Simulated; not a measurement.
# Bi2Mg2Ba, r2SCAN0: a self-consistent calculation at fixed positions

Program: an electronic-structure code (development build), plane waves with its own PAW datasets. The cell matches entry 7221204 of the Crystallography Open Database, at 1.005 times its volume per atom.

## Input

Lengths are in Å, energies in eV and positions fractional. Keys for the starting density, mixing and convergence are left out.

```yaml
crystal:
  lattice:
    - [2.434059, 4.21591, 0.0]
    - [-2.434059, 4.21591, 0.0]
    - [0.0, 0.0, 8.23373]
  atoms:
    - { symbol: Bi, position: [0.3333, 0.3334, 0.2641] }
    - { symbol: Bi, position: [0.6667, 0.6666, 0.7359] }
    - { symbol: Mg, position: [0.3333, 0.3334, 0.6274] }
    - { symbol: Mg, position: [0.6667, 0.6666, 0.3726] }
    - { symbol: Ba, position: [0.0, 0.0, 0.0] }
kpoints:
  mp_grid: { grid: [3, 3, 1], shift: [0, 0, 0] }
magnetization:
  spin_polarized: false
scf:
  occupations: { method: fermi_dirac }
hamiltonian:
  pseudopotentials: { kind: paw }
  xc: r2scan0
basis:
  ecutwfc: 500
```

## Result

The hybrid ran on the mesh above. Its free energy and density were then corrected to a 4×4×3 mesh, by adding the change that an r2SCAN run showed between the two meshes.

- Free energy: -34638.6062 eV per cell, -6927.7212 eV per atom (its zero depends on the PAW datasets)
- Valence electrons: 60
- k-points at the start of the run: 4
- Spin: not polarised

Electrons near each atom are the smooth valence density's integral over a sphere (radii in Å: Bi 1.40, Mg 1.40, Ba 1.40). The spheres may overlap, only waves up to 11 Å⁻¹ are summed, and the values aren't ionic charges.

| Atom | Electrons |
|---|---|
| Bi 1 | 13.06 |
| Bi 2 | 13.06 |
| Mg 3 | 8.80 |
| Mg 4 | 8.80 |
| Ba 5 | 7.33 |

Long-wave Fourier components of the smooth valence density, as its integral over the cell times exp(-iG·r), in electrons:

| h k l | d, Å | Re | Im |
|---|---|---|---|
| 0 0 1 | 8.234 | -7.07 | 0.00 |
| 0 1 0 | 4.216 | -13.3 | 0.00 |
| 1 1 0 | 4.216 | -13.3 | 0.00 |
| 1 0 0 | 4.216 | -13.3 | 0.00 |
| 0 0 2 | 4.117 | -15.9 | 0.00 |
| 0 1 1 | 3.753 | 3.56 | 0.00 |
| 0 1 -1 | 3.753 | 18.4 | 0.00 |
| 1 1 1 | 3.753 | 18.4 | 0.00 |
| 1 1 -1 | 3.753 | 3.55 | 0.00 |
| 1 0 1 | 3.753 | 3.55 | 0.00 |
| 1 0 -1 | 3.753 | 18.4 | 0.00 |
| 0 1 2 | 2.946 | 1.39 | 0.00 |
| 0 1 -2 | 2.946 | 20.9 | 0.00 |
| 1 1 2 | 2.946 | 20.9 | 0.00 |

This state isn't known to be the ground state.
